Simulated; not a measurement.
# S4Na8, PBEsol: a self-consistent calculation at fixed positions

Program: an electronic-structure code (development build), plane waves with its own PAW datasets. The cell matches entry 2106220 of the Crystallography Open Database, at 0.978 times its volume per atom.

## Input

Lengths are in Å, energies in eV and positions fractional. Keys for the starting density, mixing and convergence are left out.

```yaml
crystal:
  lattice:
    - [6.65668098, 0.0, 0.0]
    - [0.0, 4.08908985, 0.0]
    - [0.0, 0.0, 7.96479273]
  atoms:
    - { symbol: S, position: [0.2457, 0.25, 0.8843] }
    - { symbol: S, position: [0.2543, 0.75, 0.3843] }
    - { symbol: S, position: [0.7457, 0.25, 0.6157] }
    - { symbol: S, position: [0.7543, 0.75, 0.1157] }
    - { symbol: Na, position: [0.1517, 0.25, 0.5758] }
    - { symbol: Na, position: [0.3483, 0.75, 0.0758] }
    - { symbol: Na, position: [0.6517, 0.25, 0.9242] }
    - { symbol: Na, position: [0.8483, 0.75, 0.4242] }
    - { symbol: Na, position: [0.0173, 0.25, 0.1851] }
    - { symbol: Na, position: [0.4827, 0.75, 0.6851] }
    - { symbol: Na, position: [0.5173, 0.25, 0.3149] }
    - { symbol: Na, position: [0.9827, 0.75, 0.8149] }
kpoints:
  mp_grid: { grid: [3, 5, 3], shift: [0.0, 0.5, 0.0] }
magnetization:
  spin_polarized: false
scf:
  occupations: { method: methfessel_paxton, width: 0.0186 }
  lower_state_search: "off"
hamiltonian:
  pseudopotentials: { kind: paw }
  xc: pbesol
basis:
  ecutwfc: 420
```

## Result

- Free energy: -15358.3351 eV per cell, -1279.8613 eV per atom (its zero depends on the PAW datasets)
- Energy extrapolated to zero smearing: -15358.3351 eV per cell
- Valence electrons: 96
- k-points at the start of the run: 12
- Spin: not polarised

Electrons near each atom are the smooth valence density's integral over a sphere (radii in Å: S 1.32, Na 1.40). The spheres may overlap, only waves up to 11 Å⁻¹ are summed, and the values aren't ionic charges.

| Atom | Electrons |
|---|---|
| S 1 | 5.38 |
| S 2 | 5.38 |
| S 3 | 5.38 |
| S 4 | 5.38 |
| Na 5 | 8.53 |
| Na 6 | 8.53 |
| Na 7 | 8.53 |
| Na 8 | 8.53 |
| Na 9 | 8.36 |
| Na 10 | 8.36 |
| Na 11 | 8.36 |
| Na 12 | 8.36 |

Long-wave Fourier components of the smooth valence density, as its integral over the cell times exp(-iG·r), in electrons:

| h k l | d, Å | Re | Im |
|---|---|---|---|
| 1 0 1 | 5.108 | -3.37 | 0.00 |
| 1 0 -1 | 5.108 | -3.37 | 0.00 |
| 0 0 2 | 3.982 | -1.20 | 0.00 |
| 0 1 1 | 3.638 | -3.44 | 0.00 |
| 0 1 -1 | 3.638 | 3.44 | 0.00 |
| 1 0 2 | 3.417 | -7.49 | 0.00 |
| 1 0 -2 | 3.417 | 7.49 | 0.00 |
| 2 0 0 | 3.328 | 5.11 | 0.00 |
| 1 1 1 | 3.192 | 9.65 | 0.00 |
| 1 1 -1 | 3.192 | 9.65 | 0.00 |
| 1 -1 1 | 3.192 | -9.65 | 0.00 |
| 1 -1 -1 | 3.192 | -9.65 | 0.00 |
| 2 0 1 | 3.071 | 6.68 | 0.00 |
| 2 0 -1 | 3.071 | -6.68 | 0.00 |

This state isn't known to be the ground state.
